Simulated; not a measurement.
# H8O4F4, LDA: a self-consistent calculation at fixed positions

Program: an electronic-structure code (development build), plane waves with its own PAW datasets. The cell is a known structure type with other elements put in, at an estimated volume, with no exact symmetry. It was generated, and needn't be a real material.

## Input

Lengths are in Å, energies in eV and positions fractional. Keys for the starting density, mixing and convergence are left out.

```yaml
crystal:
  lattice:
    - [9.2665611, -0.25966445, 0.09046066]
    - [-0.07901841, 2.72220907, -0.04891157]
    - [0.04171507, -0.07411772, 4.13127156]
  atoms:
    - { symbol: H, position: [0.138919, 0.746367, 0.536919] }
    - { symbol: H, position: [0.362817, 0.25057, 0.026186] }
    - { symbol: H, position: [0.638066, 0.741164, 0.964339] }
    - { symbol: H, position: [0.861171, 0.260099, 0.465656] }
    - { symbol: O, position: [0.450085, 0.758297, 0.78808] }
    - { symbol: O, position: [0.052793, 0.240287, 0.288714] }
    - { symbol: O, position: [0.947727, 0.739621, 0.714532] }
    - { symbol: O, position: [0.552366, 0.251515, 0.21755] }
    - { symbol: H, position: [0.939699, 0.744374, 0.898343] }
    - { symbol: H, position: [0.560841, 0.236334, 0.405095] }
    - { symbol: H, position: [0.433959, 0.749357, 0.596464] }
    - { symbol: H, position: [0.063386, 0.251257, 0.097474] }
    - { symbol: F, position: [0.204924, 0.25061, 0.779007] }
    - { symbol: F, position: [0.295712, 0.759781, 0.279586] }
    - { symbol: F, position: [0.702887, 0.247497, 0.733886] }
    - { symbol: F, position: [0.796438, 0.749498, 0.226232] }
kpoints:
  mp_grid: { grid: [2, 7, 4], shift: [0.5, 0.0, 0.0] }
magnetization:
  spin_polarized: false
scf:
  occupations: { method: gaussian, width: 0.2914 }
  lower_state_search: "off"
hamiltonian:
  pseudopotentials: { kind: paw }
  xc: lda
basis:
  ecutwfc: 420
```

## Result

- Free energy: -5494.9280 eV per cell, -343.4330 eV per atom (its zero depends on the PAW datasets)
- Energy extrapolated to zero smearing: -5494.6705 eV per cell
- Valence electrons: 60
- k-points at the start of the run: 28
- Spin: not polarised

Electrons near each atom are the smooth valence density's integral over a sphere (radii in Å: H 0.66, O 0.95, F 0.96). The spheres may overlap, only waves up to 11 Å⁻¹ are summed, and the values aren't ionic charges.

| Atom | Electrons |
|---|---|
| H 1 | 0.29 |
| H 2 | 0.29 |
| H 3 | 0.29 |
| H 4 | 0.29 |
| O 5 | 5.72 |
| O 6 | 5.73 |
| O 7 | 5.77 |
| O 8 | 5.74 |
| H 9 | 1.76 |
| H 10 | 1.67 |
| H 11 | 1.57 |
| H 12 | 1.62 |
| F 13 | 6.52 |
| F 14 | 6.51 |
| F 15 | 6.51 |
| F 16 | 6.51 |

Long-wave Fourier components of the smooth valence density, as its integral over the cell times exp(-iG·r), in electrons:

| h k l | d, Å | Re | Im |
|---|---|---|---|
| 1 0 0 | 9.254 | -0.09 | -0.01 |
| 2 0 0 | 4.627 | -2.83 | -0.14 |
| 0 0 1 | 4.129 | 0.14 | 0.10 |
| 1 0 1 | 3.796 | -2.79 | 0.21 |
| 1 0 -1 | 3.745 | -2.64 | 0.36 |
| 2 0 1 | 3.109 | 0.50 | -0.16 |
| 3 0 0 | 3.085 | -0.09 | 0.30 |
| 2 0 -1 | 3.053 | -1.02 | -0.29 |
| 0 1 0 | 2.718 | 0.48 | 0.00 |
| 1 -1 0 | 2.648 | -0.26 | -0.58 |
| 1 1 0 | 2.569 | -0.42 | -0.36 |
| 3 0 1 | 2.493 | -2.93 | 0.02 |
| 3 0 -1 | 2.450 | -2.55 | -0.39 |
| 2 -1 0 | 2.403 | 19.1 | -0.15 |

This state isn't known to be the ground state.
